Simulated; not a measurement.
# KBrO3, a composed functional: a self-consistent calculation at fixed positions

Program: an electronic-structure code (development build), plane waves with its own PAW datasets. The cell matches entry 2107280 of the Crystallography Open Database, at 0.984 times its volume per atom.

## Input

Lengths are in Å, energies in eV and positions fractional. Keys for the starting density, mixing and convergence are left out.

```yaml
crystal:
  lattice:
    - [2.98934028, 1.7258934, 2.70631187]
    - [-2.98934028, 1.7258934, 2.70631187]
    - [0.0, -3.45179675, 2.70631187]
  atoms:
    - { symbol: K, position: [0.0, 0.0, 0.0] }
    - { symbol: Br, position: [0.483, 0.483, 0.483] }
    - { symbol: O, position: [0.544, 0.116, 0.544] }
    - { symbol: O, position: [0.544, 0.544, 0.116] }
    - { symbol: O, position: [0.116, 0.544, 0.544] }
kpoints:
  mp_grid: { grid: [4, 4, 4], shift: [0.0, 0.0, 0.0] }
magnetization:
  spin_polarized: false
scf:
  occupations: { method: tetrahedron }
  lower_state_search: "off"
hamiltonian:
  pseudopotentials: { kind: paw }
  xc: { exchange: b88, correlation: pbe }
basis:
  ecutwfc: 420
```

## Result

- Free energy: -6038.3118 eV per cell, -1207.6624 eV per atom (its zero depends on the PAW datasets)
- Valence electrons: 34
- k-points at the start of the run: 13
- Spin: not polarised

Electrons near each atom are the smooth valence density's integral over a sphere (radii in Å: K 1.40, Br 1.40, O 0.95). The spheres may overlap, only waves up to 11 Å⁻¹ are summed, and the values aren't ionic charges.

| Atom | Electrons |
|---|---|
| K 1 | 7.81 |
| Br 2 | 8.77 |
| O 3 | 5.80 |
| O 4 | 5.80 |
| O 5 | 5.80 |

Long-wave Fourier components of the smooth valence density, as its integral over the cell times exp(-iG·r), in electrons:

| h k l | d, Å | Re | Im |
|---|---|---|---|
| 0 1 0 | 4.365 | -3.80 | -1.02 |
| 0 0 1 | 4.365 | -3.80 | -1.02 |
| 1 0 0 | 4.365 | -3.80 | -1.02 |
| 0 1 1 | 3.195 | 7.02 | 5.95 |
| 1 0 1 | 3.195 | 7.02 | 5.95 |
| 1 1 0 | 3.195 | 7.02 | 5.95 |
| 0 1 -1 | 2.989 | 3.88 | 0.00 |
| 1 -1 0 | 2.989 | 3.88 | 0.00 |
| 1 0 -1 | 2.989 | 3.88 | 0.00 |
| 1 1 1 | 2.706 | 6.21 | -12.4 |
| 1 -1 1 | 2.466 | 12.0 | -4.57 |
| 1 -1 -1 | 2.466 | 12.0 | 4.57 |
| 1 1 -1 | 2.466 | 12.0 | -4.57 |
| 0 2 0 | 2.183 | 10.6 | -6.85 |

This state isn't known to be the ground state.
